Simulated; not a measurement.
# N5P3, r2SCAN: a self-consistent calculation at fixed positions

Program: an electronic-structure code (development build), plane waves with its own PAW datasets. The cell is strained, with displaced atoms. It was generated, and needn't be a real material.

## Input

Lengths are in Å, energies in eV and positions fractional. Keys for the starting density, mixing and convergence are left out.

```yaml
crystal:
  lattice:
    - [0.032615, 2.60757, -0.017025]
    - [0.087154, -0.028668, 4.239191]
    - [6.375562, 1.39845, -2.000632]
  atoms:
    - { symbol: "N", position: [0.126643, 0.986759, 0.812493] }
    - { symbol: "N", position: [0.89501, 0.177057, 0.210608] }
    - { symbol: "N", position: [0.528989, 0.516742, 0.000692] }
    - { symbol: P, position: [0.663059, 0.777056, 0.63498] }
    - { symbol: P, position: [0.291902, 0.140217, 0.368493] }
    - { symbol: P, position: [0.984274, 0.294282, 0.997031] }
    - { symbol: "N", position: [0.771187, 0.954368, 0.451412] }
    - { symbol: "N", position: [0.239954, 0.500233, 0.555787] }
kpoints:
  mp_grid: { grid: [7, 5, 3], shift: [0.5, 0.0, 0.0] }
magnetization:
  spin_polarized: false
scf:
  occupations: { method: fermi_dirac }
  lower_state_search: "off"
hamiltonian:
  pseudopotentials: { kind: paw }
  xc: r2scan
basis:
  ecutwfc: 500
```

## Result

- Free energy: -4202.7488 eV per cell, -525.3436 eV per atom (its zero depends on the PAW datasets)
- Energy extrapolated to zero smearing: -4202.7488 eV per cell
- Valence electrons: 40
- k-points at the start of the run: 53
- Spin: not polarised

Electrons near each atom are the smooth valence density's integral over a sphere (radii in Å: N 1.02, P 1.39). The spheres may overlap, only waves up to 11 Å⁻¹ are summed, and the values aren't ionic charges.

| Atom | Electrons |
|---|---|
| N 1 | 5.54 |
| N 2 | 5.58 |
| N 3 | 5.41 |
| P 4 | 7.47 |
| P 5 | 7.88 |
| P 6 | 8.47 |
| N 7 | 5.65 |
| N 8 | 5.48 |

Long-wave Fourier components of the smooth valence density, as its integral over the cell times exp(-iG·r), in electrons:

| h k l | d, Å | Re | Im |
|---|---|---|---|
| 0 0 1 | 6.397 | -2.40 | 0.10 |
| 0 1 0 | 4.071 | 2.91 | -3.66 |
| 0 1 -1 | 3.974 | 2.60 | -2.75 |
| 0 0 2 | 3.199 | 5.04 | 0.66 |
| 0 1 1 | 3.069 | -8.18 | -4.02 |
| 0 1 -2 | 2.946 | -8.06 | -4.29 |
| 1 0 1 | 2.567 | 3.90 | -0.25 |
| 1 0 0 | 2.542 | 2.45 | 0.27 |
| 1 0 2 | 2.250 | -4.51 | 1.25 |
| 1 -1 1 | 2.234 | 4.91 | -2.81 |
| 0 1 2 | 2.231 | -6.05 | 6.85 |
| 1 1 0 | 2.206 | 5.00 | 0.55 |
| 1 0 -1 | 2.199 | -4.96 | 0.69 |
| 0 1 -3 | 2.152 | -7.22 | 4.92 |

This state isn't known to be the ground state.
